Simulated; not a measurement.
# Ru4Ge4Lu4, r2SCAN with spin-orbit coupling: a self-consistent calculation at fixed positions

Program: an electronic-structure code (development build), plane waves with its own PAW datasets. The cell is strained, with displaced atoms. It was generated, and needn't be a real material.

## Input

Lengths are in Å, energies in eV and positions fractional. Keys for the starting density, mixing and convergence are left out.

```yaml
crystal:
  lattice:
    - [6.929597, 0.037782, -0.015927]
    - [0.023419, 4.292964, 0.010951]
    - [-0.016933, 0.018783, 7.47851]
  atoms:
    - { symbol: Ru, position: [0.15789, 0.299059, 0.529316] }
    - { symbol: Ru, position: [0.309732, 0.814983, 0.056631] }
    - { symbol: Ru, position: [0.66137, 0.280748, 0.947521] }
    - { symbol: Ru, position: [0.835632, 0.711358, 0.440537] }
    - { symbol: Ge, position: [0.806633, 0.27757, 0.594025] }
    - { symbol: Ge, position: [0.684027, 0.693604, 0.09109] }
    - { symbol: Ge, position: [0.276851, 0.259969, 0.865547] }
    - { symbol: Ge, position: [0.175573, 0.775531, 0.415222] }
    - { symbol: Lu, position: [0.512213, 0.243266, 0.309683] }
    - { symbol: Lu, position: [0.954623, 0.715487, 0.830219] }
    - { symbol: Lu, position: [0.938886, 0.247801, 0.208323] }
    - { symbol: Lu, position: [0.501087, 0.71811, 0.723248] }
kpoints:
  mp_grid: { grid: [3, 4, 3], shift: [0.5, 0.0, 0.0] }
magnetization:
  noncollinear: true
  spin_orbit: true
scf:
  occupations: { method: fermi_dirac }
hamiltonian:
  pseudopotentials: { kind: paw_fr }
  xc: r2scan
basis:
  ecutwfc: 500
```

## Result

- Free energy: -99618.1511 eV per cell, -8301.5126 eV per atom (its zero depends on the PAW datasets)
- Energy extrapolated to zero smearing: -99618.0465 eV per cell
- Valence electrons: 220
- k-points at the start of the run: 19
- Spin: spinor wavefunctions, with every site's spin moment under 0.01 μB

Electrons near each atom are the smooth valence density's integral over a sphere (radii in Å: Ru 1.40, Ge 1.40, Lu 1.40). The spheres may overlap, only waves up to 11 Å⁻¹ are summed, and the values aren't ionic charges.

| Atom | Electrons |
|---|---|
| Ru 1 | 15.49 |
| Ru 2 | 15.13 |
| Ru 3 | 15.63 |
| Ru 4 | 15.51 |
| Ge 5 | 13.55 |
| Ge 6 | 13.82 |
| Ge 7 | 13.19 |
| Ge 8 | 13.56 |
| Lu 9 | 22.88 |
| Lu 10 | 22.95 |
| Lu 11 | 23.08 |
| Lu 12 | 22.96 |

Long-wave Fourier components of the smooth valence density, as its integral over the cell times exp(-iG·r), in electrons:

| h k l | d, Å | Re | Im |
|---|---|---|---|
| 0 0 1 | 7.478 | 1.95 | -0.52 |
| 1 0 0 | 6.929 | 2.83 | 15.8 |
| 1 0 -1 | 5.095 | -17.2 | 8.57 |
| 1 0 1 | 5.071 | -6.66 | 1.56 |
| 0 1 0 | 4.293 | -16.4 | -2.14 |
| 0 0 2 | 3.739 | -9.52 | 17.0 |
| 0 1 1 | 3.731 | -29.9 | -2.21 |
| 0 1 -1 | 3.715 | 36.1 | 19.3 |
| 1 1 0 | 3.667 | 0.74 | -11.6 |
| 1 -1 0 | 3.631 | -6.18 | -13.7 |
| 2 0 0 | 3.465 | 12.1 | 11.3 |
| 1 0 -2 | 3.297 | -1.81 | -10.9 |
| 1 1 1 | 3.295 | 5.12 | -19.3 |
| 1 1 -1 | 3.290 | 3.13 | 5.89 |

This state isn't known to be the ground state.
